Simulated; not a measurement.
# Ti2As2Te2, r2SCAN: a self-consistent calculation at fixed positions

Program: an electronic-structure code (development build), plane waves with its own PAW datasets. The cell is strained, with displaced atoms. It was generated, and needn't be a real material.

## Input

Lengths are in Å, energies in eV and positions fractional. Keys for the starting density, mixing and convergence are left out.

```yaml
crystal:
  lattice:
    - [-0.01282, 5.196455, 0.018108]
    - [3.550848, -0.008727, 0.045545]
    - [1.687472, 2.571796, -6.394352]
  atoms:
    - { symbol: Ti, position: [0.112904, 0.601791, 0.764569] }
    - { symbol: Ti, position: [0.877275, 0.378081, 0.239495] }
    - { symbol: As, position: [0.266501, 0.988129, 0.001172] }
    - { symbol: As, position: [0.749749, 0.999805, 0.998801] }
    - { symbol: Te, position: [0.296758, 0.292873, 0.419234] }
    - { symbol: Te, position: [0.704464, 0.708335, 0.582793] }
kpoints:
  mp_grid: { grid: [4, 5, 3], shift: [0.5, 0.0, 0.5] }
magnetization:
  spin_polarized: false
scf:
  occupations: { method: fermi_dirac, width: 0.0393 }
  lower_state_search: "off"
hamiltonian:
  pseudopotentials: { kind: paw }
  xc: r2scan
basis:
  ecutwfc: 500
```

## Result

- Free energy: -28732.0314 eV per cell, -4788.6719 eV per atom (its zero depends on the PAW datasets)
- Energy extrapolated to zero smearing: -28732.0288 eV per cell
- Valence electrons: 86
- k-points at the start of the run: 30
- Spin: not polarised

Electrons near each atom are the smooth valence density's integral over a sphere (radii in Å: Ti 1.40, As 1.40, Te 1.40). The spheres may overlap, only waves up to 11 Å⁻¹ are summed, and the values aren't ionic charges.

| Atom | Electrons |
|---|---|
| Ti 1 | 10.92 |
| Ti 2 | 10.91 |
| As 3 | 14.20 |
| As 4 | 14.26 |
| Te 5 | 14.23 |
| Te 6 | 14.24 |

Long-wave Fourier components of the smooth valence density, as its integral over the cell times exp(-iG·r), in electrons:

| h k l | d, Å | Re | Im |
|---|---|---|---|
| 0 0 1 | 6.425 | 4.43 | 0.14 |
| 1 0 0 | 4.829 | 5.65 | 0.53 |
| 1 0 1 | 4.806 | 6.92 | 0.38 |
| 0 1 0 | 3.444 | 4.04 | 0.07 |
| 0 1 1 | 3.400 | 5.34 | 0.30 |
| 1 0 -1 | 3.317 | 4.14 | -0.34 |
| 1 0 2 | 3.294 | 2.53 | -0.20 |
| 0 0 2 | 3.212 | 16.2 | 0.26 |
| 1 -1 0 | 2.938 | 2.44 | 0.62 |
| 1 1 1 | 2.924 | 3.77 | -1.41 |
| 0 1 -1 | 2.768 | 39.1 | 1.36 |
| 0 1 2 | 2.700 | 39.0 | 0.84 |
| 1 -1 1 | 2.689 | -18.3 | 0.33 |
| 1 1 0 | 2.687 | -16.3 | -0.04 |

This state isn't known to be the ground state.
